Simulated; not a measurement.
# Cu2Ir4S8, r2SCAN: a self-consistent calculation at fixed positions

Program: an electronic-structure code (development build), plane waves with its own PAW datasets. The cell is strained, with displaced atoms. It was generated, and needn't be a real material.

## Input

Lengths are in Å, energies in eV and positions fractional. Keys for the starting density, mixing and convergence are left out.

```yaml
crystal:
  lattice:
    - [-0.055728, 4.991481, 4.993677]
    - [4.948438, -0.05102, 4.988969]
    - [4.920165, 4.958499, -0.022746]
  atoms:
    - { symbol: Cu, position: [0.004742, 0.992732, 0.991668], spin: 1.0 }
    - { symbol: Cu, position: [0.243779, 0.241658, 0.248404], spin: 1.0 }
    - { symbol: Ir, position: [0.619112, 0.613492, 0.610283], spin: 1.0 }
    - { symbol: Ir, position: [0.117494, 0.64354, 0.616978], spin: 1.0 }
    - { symbol: Ir, position: [0.602374, 0.645139, 0.139275], spin: 1.0 }
    - { symbol: Ir, position: [0.644416, 0.105365, 0.623127], spin: 1.0 }
    - { symbol: S, position: [0.390526, 0.397506, 0.364117] }
    - { symbol: S, position: [0.37859, 0.87059, 0.900452] }
    - { symbol: S, position: [0.373699, 0.394796, 0.862242] }
    - { symbol: S, position: [0.881902, 0.393464, 0.868488] }
    - { symbol: S, position: [0.834469, 0.358555, 0.399027] }
    - { symbol: S, position: [0.84693, 0.896371, 0.87542] }
    - { symbol: S, position: [0.399046, 0.824717, 0.39372] }
    - { symbol: S, position: [0.840603, 0.890385, 0.411609] }
kpoints:
  mp_grid: { grid: [3, 3, 3], shift: [0.5, 0.5, 0.0] }
magnetization:
  spin_polarized: true
scf:
  occupations: { method: fermi_dirac }
hamiltonian:
  pseudopotentials: { kind: paw }
  xc: r2scan
basis:
  ecutwfc: 500
```

## Result

- Free energy: -68308.2754 eV per cell, -4879.1625 eV per atom (its zero depends on the PAW datasets)
- Energy extrapolated to zero smearing: -68308.1506 eV per cell
- Valence electrons: 154
- k-points at the start of the run: 14
- Spin: collinear, with every site's spin moment under 0.01 μB

Electrons near each atom are the smooth valence density's integral over a sphere (radii in Å: Cu 1.40, Ir 1.40, S 1.32). The spheres may overlap, only waves up to 11 Å⁻¹ are summed, and the values aren't ionic charges.

| Atom | Electrons |
|---|---|
| Cu 1 | 18.93 |
| Cu 2 | 18.61 |
| Ir 3 | 16.20 |
| Ir 4 | 16.03 |
| Ir 5 | 16.32 |
| Ir 6 | 16.41 |
| S 7 | 5.45 |
| S 8 | 5.50 |
| S 9 | 5.48 |
| S 10 | 5.37 |
| S 11 | 5.65 |
| S 12 | 5.61 |
| S 13 | 5.93 |
| S 14 | 5.70 |

Long-wave Fourier components of the smooth valence density, as its integral over the cell times exp(-iG·r), in electrons:

| h k l | d, Å | Re | Im |
|---|---|---|---|
| 1 0 0 | 5.796 | -5.34 | 4.92 |
| 0 1 0 | 5.789 | -0.51 | 7.94 |
| 0 0 1 | 5.745 | -6.48 | 2.87 |
| 1 1 1 | 5.710 | -10.6 | -1.89 |
| 1 1 0 | 5.003 | 5.16 | -1.04 |
| 1 0 1 | 5.000 | -1.26 | -0.40 |
| 0 1 1 | 4.962 | 3.05 | 0.54 |
| 1 -1 0 | 3.552 | 31.2 | 5.72 |
| 0 1 -1 | 3.543 | 31.1 | -2.77 |
| 1 0 -1 | 3.533 | 31.7 | -8.89 |
| 2 1 1 | 3.530 | 31.6 | -2.04 |
| 1 2 1 | 3.513 | 31.1 | -4.03 |
| 1 1 2 | 3.493 | 31.4 | 2.67 |
| 1 -1 1 | 3.029 | 28.9 | -28.5 |

This state isn't known to be the ground state.
